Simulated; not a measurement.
# BaTiO3, a composed functional: a self-consistent calculation at fixed positions

Program: an electronic-structure code (development build), plane waves with its own PAW datasets. The cell matches entry 9014230 of the Crystallography Open Database, at 0.970 times its volume per atom.

## Input

Lengths are in Å, energies in eV and positions fractional. Keys for the starting density, mixing and convergence are left out.

```yaml
crystal:
  lattice:
    - [3.96273249, 0.0, 0.0]
    - [0.01106588, 3.96271269, 0.0]
    - [0.01106588, 0.01103618, 3.96270279]
  atoms:
    - { symbol: Ba, position: [0.0, 0.0, 0.0] }
    - { symbol: Ti, position: [0.488, 0.488, 0.488] }
    - { symbol: O, position: [0.5116, 0.5116, 0.0195] }
    - { symbol: O, position: [0.0195, 0.5116, 0.5116] }
    - { symbol: O, position: [0.5116, 0.0195, 0.5116] }
kpoints:
  mp_grid: { grid: [5, 5, 5], shift: [0.0, 0.0, 0.0] }
magnetization:
  spin_polarized: false
scf:
  occupations: { method: fermi_dirac }
  lower_state_search: "off"
hamiltonian:
  pseudopotentials: { kind: paw }
  xc: { exchange: r2scan, correlation: pbesol }
basis:
  ecutwfc: 500
```

## Result

- Free energy: -10201.8004 eV per cell, -2040.3601 eV per atom (its zero depends on the PAW datasets)
- Energy extrapolated to zero smearing: -10201.8004 eV per cell
- Valence electrons: 40
- k-points at the start of the run: 19
- Spin: not polarised

Electrons near each atom are the smooth valence density's integral over a sphere (radii in Å: Ba 1.40, Ti 1.40, O 0.95). The spheres may overlap, only waves up to 11 Å⁻¹ are summed, and the values aren't ionic charges.

| Atom | Electrons |
|---|---|
| Ba 1 | 7.45 |
| Ti 2 | 12.02 |
| O 3 | 5.80 |
| O 4 | 5.80 |
| O 5 | 5.80 |

Long-wave Fourier components of the smooth valence density, as its integral over the cell times exp(-iG·r), in electrons:

| h k l | d, Å | Re | Im |
|---|---|---|---|
| 0 1 0 | 3.963 | -8.52 | -0.54 |
| 0 0 1 | 3.963 | -8.52 | -0.54 |
| 1 0 0 | 3.963 | -8.52 | -0.54 |
| 1 1 0 | 2.806 | 5.44 | 2.13 |
| 0 1 1 | 2.806 | 5.44 | 2.13 |
| 1 0 1 | 2.806 | 5.44 | 2.13 |
| 0 1 -1 | 2.798 | 5.38 | 0.00 |
| 1 -1 0 | 2.798 | 5.38 | 0.00 |
| 1 0 -1 | 2.798 | 5.38 | 0.00 |
| 1 1 1 | 2.294 | 6.81 | -4.22 |
| 1 1 -1 | 2.286 | 6.99 | -1.41 |
| 1 -1 -1 | 2.286 | 6.99 | 1.41 |
| 1 -1 1 | 2.286 | 6.99 | -1.41 |
| 0 2 0 | 1.981 | 14.4 | -0.94 |

This state isn't known to be the ground state.
